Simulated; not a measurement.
# Ho6Al2C6, PBEsol: a self-consistent calculation at fixed positions

Program: an electronic-structure code (development build), plane waves with its own PAW datasets. The cell is a known structure type with other elements put in, at an estimated volume. It was generated, and needn't be a real material.

## Input

Lengths are in Å, energies in eV and positions fractional. Keys for the starting density, mixing and convergence are left out.

```yaml
crystal:
  lattice:
    - [7.030284, 0.0, 0.0]
    - [0.0, 3.567077, 0.0]
    - [0.0, 0.0, 9.96514]
  atoms:
    - { symbol: Ho, position: [0.49213, 0.5, 0.19895] }
    - { symbol: Ho, position: [0.00787, 0.5, 0.19895] }
    - { symbol: Ho, position: [0.99213, 0.5, 0.80105] }
    - { symbol: Ho, position: [0.50787, 0.5, 0.80105] }
    - { symbol: Ho, position: [0.25, 0.0, 0.45824] }
    - { symbol: Ho, position: [0.75, 0.0, 0.54176] }
    - { symbol: Al, position: [0.25, 0.0, 0.0068] }
    - { symbol: Al, position: [0.75, 0.0, 0.9932] }
    - { symbol: C, position: [0.4911, 0.5, 0.5655] }
    - { symbol: C, position: [0.0089, 0.5, 0.5655] }
    - { symbol: C, position: [0.9911, 0.5, 0.4345] }
    - { symbol: C, position: [0.5089, 0.5, 0.4345] }
    - { symbol: C, position: [0.25, 0.0, 0.2093] }
    - { symbol: C, position: [0.75, 0.0, 0.7907] }
kpoints:
  mp_grid: { grid: [3, 5, 2], shift: [0.0, 0.0, 0.0] }
magnetization:
  spin_polarized: false
scf:
  occupations: { method: methfessel_paxton, width: 0.0458 }
  lower_state_search: "off"
hamiltonian:
  pseudopotentials: { kind: paw }
  xc: pbesol
basis:
  ecutwfc: 420
```

## Result

- Free energy: -69765.1903 eV per cell, -4983.2279 eV per atom (its zero depends on the PAW datasets)
- Energy extrapolated to zero smearing: -69765.1860 eV per cell
- Valence electrons: 156
- k-points at the start of the run: 12
- Spin: not polarised

Electrons near each atom are the smooth valence density's integral over a sphere (radii in Å: Ho 1.40, Al 1.40, C 1.06). The spheres may overlap, only waves up to 11 Å⁻¹ are summed, and the values aren't ionic charges.

| Atom | Electrons |
|---|---|
| Ho 1 | 19.08 |
| Ho 2 | 19.08 |
| Ho 3 | 19.08 |
| Ho 4 | 19.08 |
| Ho 5 | 19.05 |
| Ho 6 | 19.05 |
| Al 7 | 2.17 |
| Al 8 | 2.17 |
| C 9 | 4.22 |
| C 10 | 4.22 |
| C 11 | 4.22 |
| C 12 | 4.22 |
| C 13 | 3.71 |
| C 14 | 3.71 |

Long-wave Fourier components of the smooth valence density, as its integral over the cell times exp(-iG·r), in electrons:

| h k l | d, Å | Re | Im |
|---|---|---|---|
| 0 0 1 | 9.965 | -20.2 | 0.00 |
| 1 0 1 | 5.745 | -19.8 | 0.00 |
| 1 0 -1 | 5.745 | 19.8 | 0.00 |
| 0 0 2 | 4.983 | -19.4 | 0.00 |
| 1 0 2 | 4.065 | 10.5 | 0.00 |
| 1 0 -2 | 4.065 | -10.5 | 0.00 |
| 0 1 0 | 3.567 | -33.8 | 0.00 |
| 2 0 0 | 3.515 | 33.2 | 0.00 |
| 0 1 1 | 3.358 | -33.9 | 0.00 |
| 0 1 -1 | 3.358 | -33.9 | 0.00 |
| 0 0 3 | 3.322 | -73.4 | 0.00 |
| 2 0 1 | 3.315 | 33.7 | 0.00 |
| 2 0 -1 | 3.315 | 33.7 | 0.00 |
| 1 1 1 | 3.030 | -9.49 | 0.00 |

This state isn't known to be the ground state.
